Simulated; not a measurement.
# F2Sr2Bi2Co2, PBE with spin-orbit coupling: a self-consistent calculation at fixed positions

Program: an electronic-structure code (development build), plane waves with its own PAW datasets. The cell is a known structure type with other elements put in, at an estimated volume. It was generated, and needn't be a real material.

## Input

Lengths are in Å, energies in eV and positions fractional. Keys for the starting density, mixing and convergence are left out.

```yaml
crystal:
  lattice:
    - [4.097722, 0.0, 0.0]
    - [0.0, 4.097722, 0.0]
    - [0.0, 0.0, 8.917563]
  atoms:
    - { symbol: F, position: [0.25, 0.75, 0.5] }
    - { symbol: F, position: [0.75, 0.25, 0.5] }
    - { symbol: Sr, position: [0.25, 0.25, 0.1601] }
    - { symbol: Sr, position: [0.75, 0.75, 0.8399] }
    - { symbol: Bi, position: [0.25, 0.25, 0.6708] }
    - { symbol: Bi, position: [0.75, 0.75, 0.3292] }
    - { symbol: Co, position: [0.25, 0.75, 0.0], spin: 3, spin_axis: [0.0, 0.0, 1.0] }
    - { symbol: Co, position: [0.75, 0.25, 0.0], spin: 3, spin_axis: [0.0, 0.0, 1.0] }
kpoints:
  mp_grid: { grid: [5, 5, 2], shift: [0.0, 0.0, 0.5] }
magnetization:
  noncollinear: true
  spin_orbit: true
scf:
  occupations: { method: fermi_dirac }
hamiltonian:
  pseudopotentials: { kind: paw_fr }
  xc: pbe
basis:
  ecutwfc: 420
```

## Result

- Free energy: -43829.7587 eV per cell, -5478.7198 eV per atom (its zero depends on the PAW datasets)
- Energy extrapolated to zero smearing: -43829.6840 eV per cell
- Valence electrons: 98
- k-points at the start of the run: 6
- Spin: spinor wavefunctions, with every site's spin moment under 0.01 μB

Electrons near each atom are the smooth valence density's integral over a sphere (radii in Å: F 0.96, Sr 1.40, Bi 1.40, Co 1.39). The spheres may overlap, only waves up to 11 Å⁻¹ are summed, and the values aren't ionic charges.

| Atom | Electrons |
|---|---|
| F 1 | 6.67 |
| F 2 | 6.67 |
| Sr 3 | 8.57 |
| Sr 4 | 8.57 |
| Bi 5 | 12.79 |
| Bi 6 | 12.79 |
| Co 7 | 16.71 |
| Co 8 | 16.71 |

Long-wave Fourier components of the smooth valence density, as its integral over the cell times exp(-iG·r), in electrons:

| h k l | d, Å | Re | Im |
|---|---|---|---|
| 0 0 1 | 8.918 | 15.7 | 0.00 |
| 0 0 2 | 4.459 | 24.5 | 0.00 |
| 0 1 1 | 3.723 | 7.13 | 0.00 |
| 0 1 -1 | 3.723 | -7.13 | 0.00 |
| 1 0 1 | 3.723 | 7.13 | 0.00 |
| 1 0 -1 | 3.723 | -7.13 | 0.00 |
| 0 1 2 | 3.017 | -21.8 | 0.00 |
| 0 1 -2 | 3.017 | 21.8 | 0.00 |
| 1 0 2 | 3.017 | -21.8 | 0.00 |
| 1 0 -2 | 3.017 | 21.8 | 0.00 |
| 0 0 3 | 2.973 | 20.6 | 0.00 |
| 1 1 0 | 2.897 | 11.6 | 0.00 |
| 1 -1 0 | 2.897 | -11.6 | 0.00 |
| 1 1 1 | 2.756 | 16.1 | 0.00 |

This state isn't known to be the ground state.
